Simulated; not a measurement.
# NC3H5F2, a composed functional: a self-consistent calculation at fixed positions

Program: an electronic-structure code (development build), plane waves with its own PAW datasets. The system is an isolated atom, molecule or cluster in a periodic box.

## Input

Lengths are in Å, energies in eV and positions fractional. Keys for the starting density, mixing and convergence are left out.

```yaml
crystal:
  lattice:
    - [11.452965, 0.0, 0.0]
    - [0.0, 13.000073, 0.0]
    - [0.0, 0.0, 11.166489]
  atoms:
    - { symbol: "N", position: [0.554493986, 0.529390722, 0.564269305] }
    - { symbol: C, position: [0.499457257, 0.606396126, 0.566912782] }
    - { symbol: C, position: [0.553147644, 0.435343441, 0.489570317] }
    - { symbol: C, position: [0.430001429, 0.389126401, 0.524196786] }
    - { symbol: H, position: [0.503823903, 0.669150766, 0.61482394] }
    - { symbol: F, position: [0.389533408, 0.609532042, 0.485526761] }
    - { symbol: H, position: [0.624458457, 0.393492975, 0.505497811] }
    - { symbol: F, position: [0.532784798, 0.459783821, 0.38517606] }
    - { symbol: H, position: [0.392957609, 0.330980897, 0.451936548] }
    - { symbol: H, position: [0.375541543, 0.429095814, 0.552124961] }
    - { symbol: H, position: [0.444313915, 0.330849234, 0.608351218] }
kpoints:
  mp_grid: { grid: [1, 1, 1], shift: [0.0, 0.0, 0.0] }
magnetization:
  spin_polarized: false
scf:
  occupations: { method: gaussian, width: 0.05 }
  lower_state_search: "off"
hamiltonian:
  pseudopotentials: { kind: paw }
  xc: { exchange: r2scan, correlation: pbe }
basis:
  ecutwfc: 500
```

## Result

- Free energy: -2835.3002 eV per cell, -257.7546 eV per atom (its zero depends on the PAW datasets)
- Energy extrapolated to zero smearing: -2835.3002 eV per cell
- Valence electrons: 36
- k-points at the start of the run: 1
- Spin: not polarised

Electrons near each atom are the smooth valence density's integral over a sphere (radii in Å: N 1.02, C 1.06, H 0.66, F 0.96). The spheres may overlap, only waves up to 11 Å⁻¹ are summed, and the values aren't ionic charges.

| Atom | Electrons |
|---|---|
| N 1 | 5.64 |
| C 2 | 5.03 |
| C 3 | 5.61 |
| C 4 | 4.64 |
| H 5 | 1.02 |
| F 6 | 6.74 |
| H 7 | 1.03 |
| F 8 | 7.06 |
| H 9 | 0.78 |
| H 10 | 1.22 |
| H 11 | 0.76 |

Long-wave Fourier components of the smooth valence density, as its integral over the cell times exp(-iG·r), in electrons:

| h k l | d, Å | Re | Im |
|---|---|---|---|
| 0 1 0 | 13.000 | -29.5 | 0.15 |
| 1 0 0 | 11.453 | -31.5 | -2.80 |
| 0 0 1 | 11.166 | -31.8 | -0.17 |
| 1 1 0 | 8.594 | 27.6 | 1.24 |
| 1 -1 0 | 8.594 | 24.4 | 1.03 |
| 0 1 1 | 8.471 | 24.3 | 0.46 |
| 0 1 -1 | 8.471 | 27.7 | -1.27 |
| 1 0 1 | 7.995 | 28.0 | 3.32 |
| 1 0 -1 | 7.995 | 27.3 | 2.86 |
| 1 1 1 | 6.810 | -22.9 | -3.20 |
| 1 1 -1 | 6.810 | -25.8 | 0.45 |
| 1 -1 1 | 6.810 | -23.2 | -1.64 |
| 1 -1 -1 | 6.810 | -19.0 | -1.63 |
| 0 2 0 | 6.500 | 14.7 | -0.11 |

This state isn't known to be the ground state.
